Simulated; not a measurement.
# Cs2InAgCl6, r2SCAN: a self-consistent calculation at fixed positions

Program: an electronic-structure code (development build), plane waves with its own PAW datasets. The cell matches entry 1546186 of the Crystallography Open Database, at 1.028 times its volume per atom.

## Input

Lengths are in Å, energies in eV and positions fractional. Keys for the starting density, mixing and convergence are left out.

```yaml
crystal:
  lattice:
    - [0.0, 5.282772, 5.282772]
    - [5.282772, 0.0, 5.282772]
    - [5.282772, 5.282772, 0.0]
  atoms:
    - { symbol: Cs, position: [0.25, 0.25, 0.25] }
    - { symbol: Cs, position: [0.75, 0.75, 0.75] }
    - { symbol: In, position: [0.0, 0.0, 0.0] }
    - { symbol: Ag, position: [0.5, 0.5, 0.5] }
    - { symbol: Cl, position: [0.76021, 0.23979, 0.23979] }
    - { symbol: Cl, position: [0.23979, 0.76021, 0.23979] }
    - { symbol: Cl, position: [0.23979, 0.76021, 0.76021] }
    - { symbol: Cl, position: [0.76021, 0.23979, 0.76021] }
    - { symbol: Cl, position: [0.23979, 0.23979, 0.76021] }
    - { symbol: Cl, position: [0.76021, 0.76021, 0.23979] }
kpoints:
  mp_grid: { grid: [3, 3, 3], shift: [0.0, 0.0, 0.0] }
magnetization:
  spin_polarized: false
scf:
  occupations: { method: fermi_dirac }
  lower_state_search: "off"
hamiltonian:
  pseudopotentials: { kind: paw }
  xc: r2scan
basis:
  ecutwfc: 500
```

## Result

- Free energy: -31105.5659 eV per cell, -3110.5566 eV per atom (its zero depends on the PAW datasets)
- Energy extrapolated to zero smearing: -31105.5658 eV per cell
- Valence electrons: 92
- k-points at the start of the run: 4
- Spin: not polarised

Electrons near each atom are the smooth valence density's integral over a sphere (radii in Å: Cs 1.40, In 1.40, Ag 1.40, Cl 1.28). The spheres may overlap, only waves up to 11 Å⁻¹ are summed, and the values aren't ionic charges.

| Atom | Electrons |
|---|---|
| Cs 1 | 6.67 |
| Cs 2 | 6.67 |
| In 3 | 11.32 |
| Ag 4 | 17.83 |
| Cl 5 | 6.24 |
| Cl 6 | 6.24 |
| Cl 7 | 6.24 |
| Cl 8 | 6.24 |
| Cl 9 | 6.24 |
| Cl 10 | 6.24 |

Long-wave Fourier components of the smooth valence density, as its integral over the cell times exp(-iG·r), in electrons:

| h k l | d, Å | Re | Im |
|---|---|---|---|
| 0 0 1 | 6.100 | -3.72 | 0.00 |
| 0 1 0 | 6.100 | -3.72 | 0.00 |
| 1 0 0 | 6.100 | -3.72 | 0.00 |
| 1 1 1 | 6.100 | -3.72 | 0.00 |
| 0 1 1 | 5.283 | 26.1 | 0.00 |
| 1 0 1 | 5.283 | 26.1 | 0.00 |
| 1 1 0 | 5.283 | 26.1 | 0.00 |
| 1 2 1 | 3.736 | 22.7 | 0.00 |
| 2 1 1 | 3.736 | 22.7 | 0.00 |
| 0 1 -1 | 3.736 | 22.7 | 0.00 |
| 1 0 -1 | 3.736 | 22.7 | 0.00 |
| 1 1 2 | 3.736 | 22.7 | 0.00 |
| 1 -1 0 | 3.736 | 22.7 | 0.00 |
| 0 1 2 | 3.186 | -5.86 | 0.00 |

This state isn't known to be the ground state.
